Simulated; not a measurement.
# InIN, a composed functional: a self-consistent calculation at fixed positions

Program: an electronic-structure code (development build), plane waves with its own PAW datasets. The system is an isolated atom, molecule or cluster in a periodic box.

## Input

Lengths are in Å, energies in eV and positions fractional. Keys for the starting density, mixing and convergence are left out.

```yaml
crystal:
  lattice:
    - [12.382746, 0.0, 0.0]
    - [0.0, 14.27078, 0.0]
    - [0.0, 0.0, 13.047421]
  atoms:
    - { symbol: In, position: [0.560803168, 0.513672105, 0.517303584] }
    - { symbol: I, position: [0.439196832, 0.381090781, 0.416822834] }
    - { symbol: "N", position: [0.474364817, 0.618909219, 0.583177166] }
kpoints:
  mp_grid: { grid: [1, 1, 1], shift: [0, 0, 0] }
magnetization:
  spin_polarized: true
scf:
  occupations: { method: fermi_dirac }
hamiltonian:
  pseudopotentials: { kind: paw }
  xc:
    exchange: pbe
    correlation: pbe
    exx: { coeff: 0.274, omega: 0.245 }
basis:
  ecutwfc: 420
```

## Result

- Free energy: -13499.1958 eV per cell, -4499.7319 eV per atom (its zero depends on the PAW datasets)
- Energy extrapolated to zero smearing: -13499.1957 eV per cell
- Valence electrons: 35
- k-points at the start of the run: 1
- Spin: collinear
- Total spin moment of the cell: about 3.0 μB

Electrons near each atom are the smooth valence density's integral over a sphere (radii in Å: In 1.40, I 1.40, N 1.02). The spheres may overlap, only waves up to 11 Å⁻¹ are summed, and the values aren't ionic charges. The spin moments are the program's own, from other spheres that don't overlap.

| Atom | Electrons | Spin moment, μB |
|---|---|---|
| In 1 | 11.47 | 0.07 |
| I 2 | 15.09 | 0.12 |
| N 3 | 4.32 | 1.67 |

Long-wave Fourier components of the smooth valence density, as its integral over the cell times exp(-iG·r), in electrons:

| h k l | d, Å | Re | Im |
|---|---|---|---|
| 0 1 0 | 14.271 | -28.2 | -6.92 |
| 0 0 1 | 13.047 | -30.9 | -4.48 |
| 1 0 0 | 12.383 | -31.6 | -2.44 |
| 0 1 1 | 9.629 | 17.9 | 8.54 |
| 0 1 -1 | 9.629 | 32.5 | 2.78 |
| 1 1 0 | 9.353 | 21.5 | 6.56 |
| 1 -1 0 | 9.353 | 29.3 | -5.39 |
| 1 0 1 | 8.982 | 24.9 | 5.34 |
| 1 0 -1 | 8.982 | 30.9 | -2.37 |
| 1 1 1 | 7.601 | -10.5 | -5.13 |
| 1 1 -1 | 7.601 | -28.3 | -4.53 |
| 1 -1 1 | 7.601 | -30.3 | 0.30 |
| 1 -1 -1 | 7.601 | -21.7 | 9.59 |
| 0 2 0 | 7.135 | 12.7 | 8.79 |

This state isn't known to be the ground state.
